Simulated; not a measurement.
# CF2H2, CAM-B3LYP: a self-consistent calculation at fixed positions

Program: an electronic-structure code (development build), plane waves with its own PAW datasets. The system is an isolated atom, molecule or cluster in a periodic box.

## Input

Lengths are in Å, energies in eV and positions fractional. Keys for the starting density, mixing and convergence are left out.

```yaml
crystal:
  lattice:
    - [12.710761, 0.0, 0.0]
    - [0.0, 12.754781, 0.0]
    - [0.0, 0.0, 12.721224]
  atoms:
    - { symbol: C, position: [0.469770282, 0.46357053, 0.506718292] }
    - { symbol: F, position: [0.475381098, 0.570467654, 0.520031561] }
    - { symbol: H, position: [0.431181154, 0.429532346, 0.56933458] }
    - { symbol: F, position: [0.568980074, 0.43410157, 0.5053141] }
    - { symbol: H, position: [0.431019926, 0.443642587, 0.43066542] }
kpoints:
  mp_grid: { grid: [1, 1, 1], shift: [0, 0, 0] }
magnetization:
  spin_polarized: false
scf:
  occupations: { method: fermi_dirac }
hamiltonian:
  pseudopotentials: { kind: paw }
  xc: cam_b3lyp
basis:
  ecutwfc: 420
```

## Result

- Free energy: -1903.3792 eV per cell, -380.6758 eV per atom (its zero depends on the PAW datasets)
- Valence electrons: 20
- k-points at the start of the run: 1
- Spin: not polarised

Electrons near each atom are the smooth valence density's integral over a sphere (radii in Å: C 1.06, F 0.96, H 0.66). The spheres may overlap, only waves up to 11 Å⁻¹ are summed, and the values aren't ionic charges.

| Atom | Electrons |
|---|---|
| C 1 | 5.34 |
| F 2 | 6.84 |
| H 3 | 0.98 |
| F 4 | 6.91 |
| H 5 | 0.87 |

Long-wave Fourier components of the smooth valence density, as its integral over the cell times exp(-iG·r), in electrons:

| h k l | d, Å | Re | Im |
|---|---|---|---|
| 0 1 0 | 12.755 | -18.1 | -1.32 |
| 0 0 1 | 12.721 | -19.4 | 1.28 |
| 1 0 0 | 12.711 | -18.6 | 0.43 |
| 0 1 1 | 9.007 | 17.3 | 0.11 |
| 0 1 -1 | 9.007 | 17.7 | 2.38 |
| 1 1 0 | 9.003 | 18.0 | 0.61 |
| 1 -1 0 | 9.003 | 15.6 | -1.35 |
| 1 0 1 | 8.992 | 18.1 | -1.73 |
| 1 0 -1 | 8.992 | 18.0 | 0.71 |
| 1 1 1 | 7.349 | -17.3 | 0.68 |
| 1 1 -1 | 7.349 | -17.7 | -1.64 |
| 1 -1 1 | 7.349 | -15.4 | 2.37 |
| 1 -1 -1 | 7.349 | -14.8 | 0.36 |
| 0 2 0 | 6.377 | 12.9 | 2.39 |

This state isn't known to be the ground state.
